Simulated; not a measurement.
# Rh3Sc, r2SCAN: a self-consistent calculation at fixed positions

Program: an electronic-structure code (development build), plane waves with its own PAW datasets. The cell matches entry 2310176 of the Crystallography Open Database, at 0.971 times its volume per atom.

## Input

Lengths are in Å, energies in eV and positions fractional. Keys for the starting density, mixing and convergence are left out.

```yaml
crystal:
  lattice:
    - [3.86126396, 0.0, 0.0]
    - [0.0, 3.86126396, 0.0]
    - [0.0, 0.0, 3.86126396]
  atoms:
    - { symbol: Rh, position: [0.0, 0.5, 0.5] }
    - { symbol: Rh, position: [0.5, 0.0, 0.5] }
    - { symbol: Rh, position: [0.5, 0.5, 0.0] }
    - { symbol: Sc, position: [0.0, 0.0, 0.0] }
kpoints:
  mp_grid: { grid: [5, 5, 5], shift: [0.5, 0.5, 0.5] }
magnetization:
  spin_polarized: true
scf:
  occupations: { method: fermi_dirac }
hamiltonian:
  pseudopotentials: { kind: paw }
  xc: r2scan
basis:
  ecutwfc: 500
```

## Result

- Free energy: -21389.0652 eV per cell, -5347.2663 eV per atom (its zero depends on the PAW datasets)
- Energy extrapolated to zero smearing: -21389.0165 eV per cell
- Valence electrons: 62
- k-points at the start of the run: 10
- Spin: collinear, with every site's spin moment under 0.01 μB

Electrons near each atom are the smooth valence density's integral over a sphere (radii in Å: Rh 1.40, Sc 1.40). The spheres may overlap, only waves up to 11 Å⁻¹ are summed, and the values aren't ionic charges.

| Atom | Electrons |
|---|---|
| Rh 1 | 16.47 |
| Rh 2 | 16.47 |
| Rh 3 | 16.47 |
| Sc 4 | 9.94 |

Long-wave Fourier components of the smooth valence density, as its integral over the cell times exp(-iG·r), in electrons:

| h k l | d, Å | Re | Im |
|---|---|---|---|
| 0 0 1 | 3.861 | -5.10 | 0.00 |
| 0 1 0 | 3.861 | -5.10 | 0.00 |
| 1 0 0 | 3.861 | -5.10 | 0.00 |
| 0 1 1 | 2.730 | -4.04 | 0.00 |
| 0 1 -1 | 2.730 | -4.04 | 0.00 |
| 1 0 1 | 2.730 | -4.04 | 0.00 |
| 1 0 -1 | 2.730 | -4.04 | 0.00 |
| 1 1 0 | 2.730 | -4.04 | 0.00 |
| 1 -1 0 | 2.730 | -4.04 | 0.00 |
| 1 1 1 | 2.229 | 28.0 | 0.00 |
| 1 1 -1 | 2.229 | 28.0 | 0.00 |
| 1 -1 1 | 2.229 | 28.0 | 0.00 |
| 1 -1 -1 | 2.229 | 28.0 | 0.00 |
| 0 0 2 | 1.931 | 22.7 | 0.00 |

This state isn't known to be the ground state.
